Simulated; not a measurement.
# Be3Li4Sn4, PBE: a self-consistent calculation at fixed positions

Program: an electronic-structure code (development build), plane waves with its own PAW datasets. The cell is a crystal's, with a point defect. It was generated, and needn't be a real material.

## Input

Lengths are in Å, energies in eV and positions fractional. Keys for the starting density, mixing and convergence are left out.

```yaml
crystal:
  lattice:
    - [5.994467, 3.461504, 0.129265]
    - [-2.057083, 3.56357, 0.174766]
    - [-0.036908, 0.306074, 6.801131]
  atoms:
    - { symbol: Be, position: [0.190448, 0.515079, 0.036522] }
    - { symbol: Be, position: [0.656837, 0.9995, 0.997094] }
    - { symbol: Be, position: [0.323071, 0.086231, 0.467099] }
    - { symbol: Li, position: [0.978489, 0.055565, 0.11901] }
    - { symbol: Li, position: [0.495803, 0.52517, 0.207508] }
    - { symbol: Li, position: [0.995888, 0.980977, 0.693913] }
    - { symbol: Li, position: [0.510284, 0.546552, 0.679571] }
    - { symbol: Sn, position: [0.127346, 0.495922, 0.39252] }
    - { symbol: Sn, position: [0.633675, 0.058986, 0.412494] }
    - { symbol: Sn, position: [0.367254, 0.07709, 0.860893] }
    - { symbol: Sn, position: [0.81886, 0.491663, 0.934465] }
kpoints:
  mp_grid: { grid: [3, 5, 3], shift: [0.5, 0.5, 0.5] }
magnetization:
  spin_polarized: false
scf:
  occupations: { method: fermi_dirac }
  lower_state_search: "off"
hamiltonian:
  pseudopotentials: { kind: paw }
  xc: pbe
basis:
  ecutwfc: 420
```

## Result

- Free energy: -25191.6639 eV per cell, -2290.1513 eV per atom (its zero depends on the PAW datasets)
- Energy extrapolated to zero smearing: -25191.5976 eV per cell
- Valence electrons: 74
- k-points at the start of the run: 23
- Spin: not polarised

Electrons near each atom are the smooth valence density's integral over a sphere (radii in Å: Be 1.31, Li 1.40, Sn 1.40). The spheres may overlap, only waves up to 11 Å⁻¹ are summed, and the values aren't ionic charges.

| Atom | Electrons |
|---|---|
| Be 1 | 1.75 |
| Be 2 | 2.11 |
| Be 3 | 2.12 |
| Li 4 | 2.98 |
| Li 5 | 2.95 |
| Li 6 | 2.65 |
| Li 7 | 2.91 |
| Sn 8 | 12.35 |
| Sn 9 | 12.34 |
| Sn 10 | 12.43 |
| Sn 11 | 12.43 |

Long-wave Fourier components of the smooth valence density, as its integral over the cell times exp(-iG·r), in electrons:

| h k l | d, Å | Re | Im |
|---|---|---|---|
| 1 0 0 | 6.919 | -3.82 | 1.33 |
| 0 0 1 | 6.779 | 1.27 | 0.08 |
| 1 0 1 | 4.933 | 2.41 | 0.29 |
| 1 0 -1 | 4.756 | 0.29 | 8.28 |
| 0 1 0 | 4.104 | -0.92 | -9.25 |
| 0 1 1 | 3.649 | -2.42 | 4.39 |
| 1 -1 0 | 3.533 | -14.2 | -4.00 |
| 1 1 0 | 3.526 | -15.6 | 3.33 |
| 2 0 0 | 3.459 | -1.56 | -2.24 |
| 0 0 2 | 3.390 | 8.52 | 26.5 |
| 0 1 -1 | 3.387 | -3.41 | -5.03 |
| 1 1 1 | 3.252 | 13.2 | -21.3 |
| 1 -1 -1 | 3.204 | -10.5 | -23.0 |
| 2 0 1 | 3.128 | -22.5 | 22.3 |

This state isn't known to be the ground state.
